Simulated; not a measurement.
# Ru8Nb8, r2SCAN: a self-consistent calculation at fixed positions

Program: an electronic-structure code (development build), plane waves with its own PAW datasets. The cell is a slab in vacuum. It was generated, and needn't be a real material.

## Input

Lengths are in Å, energies in eV and positions fractional. Keys for the starting density, mixing and convergence are left out.

```yaml
crystal:
  lattice:
    - [2.942865, 0.0, 0.0]
    - [0.002777, 3.343968, 0.0]
    - [0.0, 0.0, 39.20871051]
  atoms:
    - { symbol: Ru, position: [0.538001, 0.482716, 0.21678856] }
    - { symbol: Ru, position: [0.470297, 0.45324, 0.29066079] }
    - { symbol: Ru, position: [0.515823, 0.488998, 0.36933247] }
    - { symbol: Ru, position: [0.510657, 0.510167, 0.44151132] }
    - { symbol: Ru, position: [0.50599, 0.516259, 0.5189758] }
    - { symbol: Ru, position: [0.534871, 0.506066, 0.59251687] }
    - { symbol: Ru, position: [0.474907, 0.481794, 0.66957131] }
    - { symbol: Ru, position: [0.482204, 0.493429, 0.7449608] }
    - { symbol: Nb, position: [0.029087, 0.976468, 0.25196066] }
    - { symbol: Nb, position: [0.022792, 0.000587, 0.33038283] }
    - { symbol: Nb, position: [0.986051, 0.962023, 0.4043101] }
    - { symbol: Nb, position: [0.027597, 0.000741, 0.47869236] }
    - { symbol: Nb, position: [0.964237, 0.991065, 0.55614308] }
    - { symbol: Nb, position: [0.027905, 0.965094, 0.63219671] }
    - { symbol: Nb, position: [0.992491, 0.996577, 0.7062414] }
    - { symbol: Nb, position: [0.010424, 0.984523, 0.78321144] }
kpoints:
  mp_grid: { grid: [6, 5, 1], shift: [0.5, 0.5, 0.0] }
magnetization:
  spin_polarized: false
scf:
  occupations: { method: fermi_dirac }
  lower_state_search: "off"
hamiltonian:
  pseudopotentials: { kind: paw }
  xc: r2scan
efield:
  axis: 3
  dipole_correction: true
basis:
  ecutwfc: 500
```

## Result

- Free energy: -83633.6206 eV per cell, -5227.1013 eV per atom (its zero depends on the PAW datasets)
- Energy extrapolated to zero smearing: -83633.3577 eV per cell
- Valence electrons: 232
- k-points at the start of the run: 15
- Spin: not polarised

Electrons near each atom are the smooth valence density's integral over a sphere (radii in Å: Ru 1.40, Nb 1.40). The spheres may overlap, only waves up to 11 Å⁻¹ are summed, and the values aren't ionic charges.

| Atom | Electrons |
|---|---|
| Ru 1 | 15.20 |
| Ru 2 | 15.53 |
| Ru 3 | 15.66 |
| Ru 4 | 15.66 |
| Ru 5 | 15.55 |
| Ru 6 | 15.62 |
| Ru 7 | 15.64 |
| Ru 8 | 15.50 |
| Nb 9 | 11.66 |
| Nb 10 | 11.62 |
| Nb 11 | 11.84 |
| Nb 12 | 11.64 |
| Nb 13 | 11.76 |
| Nb 14 | 11.69 |
| Nb 15 | 11.69 |
| Nb 16 | 11.32 |

Long-wave Fourier components of the smooth valence density, as its integral over the cell times exp(-iG·r), in electrons:

| h k l | d, Å | Re | Im |
|---|---|---|---|
| 0 0 1 | 39.209 | -116 | -2.06 |
| 0 0 2 | 19.604 | -36.8 | -1.02 |
| 0 0 3 | 13.070 | 21.9 | 0.58 |
| 0 0 4 | 9.802 | 28.1 | 3.68 |
| 0 0 5 | 7.842 | 4.19 | -0.79 |
| 0 0 6 | 6.535 | -20.7 | -4.79 |
| 0 0 7 | 5.601 | -9.77 | 2.39 |
| 0 0 8 | 4.901 | 6.48 | 0.22 |
| 0 0 9 | 4.356 | 13.9 | 2.04 |
| 0 0 10 | 3.921 | 0.23 | 1.89 |
| 0 0 11 | 3.564 | -9.45 | -6.73 |
| 0 1 0 | 3.344 | -24.0 | 1.43 |
| 0 1 1 | 3.332 | 8.90 | 4.77 |
| 0 1 -1 | 3.332 | 15.7 | -11.4 |

This state isn't known to be the ground state.
